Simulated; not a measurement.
# S2N2H8, a composed functional: a self-consistent calculation at fixed positions

Program: an electronic-structure code (development build), plane waves with its own PAW datasets. The cell is a known structure type with other elements put in, at an estimated volume. It was generated, and needn't be a real material.

## Input

Lengths are in Å, energies in eV and positions fractional. Keys for the starting density, mixing and convergence are left out.

```yaml
crystal:
  lattice:
    - [5.000544, 0.0, 0.0]
    - [0.0, 5.000544, 0.0]
    - [0.0, 0.0, 3.500381]
  atoms:
    - { symbol: S, position: [0.0, 0.5, 0.524] }
    - { symbol: S, position: [0.5, 0.0, 0.476] }
    - { symbol: "N", position: [0.0, 0.0, 0.0] }
    - { symbol: "N", position: [0.5, 0.5, 0.0] }
    - { symbol: H, position: [0.0, 0.149, 0.149] }
    - { symbol: H, position: [0.351, 0.5, 0.149] }
    - { symbol: H, position: [0.0, 0.851, 0.149] }
    - { symbol: H, position: [0.649, 0.5, 0.149] }
    - { symbol: H, position: [0.5, 0.351, 0.851] }
    - { symbol: H, position: [0.851, 0.0, 0.851] }
    - { symbol: H, position: [0.5, 0.649, 0.851] }
    - { symbol: H, position: [0.149, 0.0, 0.851] }
kpoints:
  mp_grid: { grid: [4, 4, 5], shift: [0.0, 0.0, 0.5] }
magnetization:
  spin_polarized: false
scf:
  occupations: { method: fermi_dirac }
  lower_state_search: "off"
hamiltonian:
  pseudopotentials: { kind: paw }
  xc: { exchange: r2scan, correlation: pbesol }
basis:
  ecutwfc: 500
```

## Result

- Free energy: -2715.9999 eV per cell, -226.3333 eV per atom (its zero depends on the PAW datasets)
- Energy extrapolated to zero smearing: -2715.8899 eV per cell
- Valence electrons: 30
- k-points at the start of the run: 18
- Spin: not polarised

Electrons near each atom are the smooth valence density's integral over a sphere (radii in Å: S 1.32, N 1.02, H 0.66). The spheres may overlap, only waves up to 11 Å⁻¹ are summed, and the values aren't ionic charges.

| Atom | Electrons |
|---|---|
| S 1 | 5.17 |
| S 2 | 5.17 |
| N 3 | 6.17 |
| N 4 | 6.17 |
| H 5 | 1.20 |
| H 6 | 1.20 |
| H 7 | 1.20 |
| H 8 | 1.20 |
| H 9 | 1.20 |
| H 10 | 1.20 |
| H 11 | 1.20 |
| H 12 | 1.20 |

Long-wave Fourier components of the smooth valence density, as its integral over the cell times exp(-iG·r), in electrons:

| h k l | d, Å | Re | Im |
|---|---|---|---|
| 1 1 0 | 3.536 | 3.99 | 0.00 |
| 1 -1 0 | 3.536 | 3.99 | 0.00 |
| 0 0 1 | 3.500 | 4.04 | 0.00 |
| 0 2 0 | 2.500 | 10.9 | 0.00 |
| 2 0 0 | 2.500 | 10.9 | 0.00 |
| 1 1 1 | 2.488 | 10.8 | 0.00 |
| 1 1 -1 | 2.488 | 10.8 | 0.00 |
| 1 -1 1 | 2.488 | 10.8 | 0.00 |
| 1 -1 -1 | 2.488 | 10.8 | 0.00 |
| 0 2 1 | 2.035 | 3.81 | 0.00 |
| 0 2 -1 | 2.035 | 3.81 | 0.00 |
| 2 0 1 | 2.035 | 3.81 | 0.00 |
| 2 0 -1 | 2.035 | 3.81 | 0.00 |
| 1 2 1 | 1.885 | 0.00 | 1.16 |

This state isn't known to be the ground state.
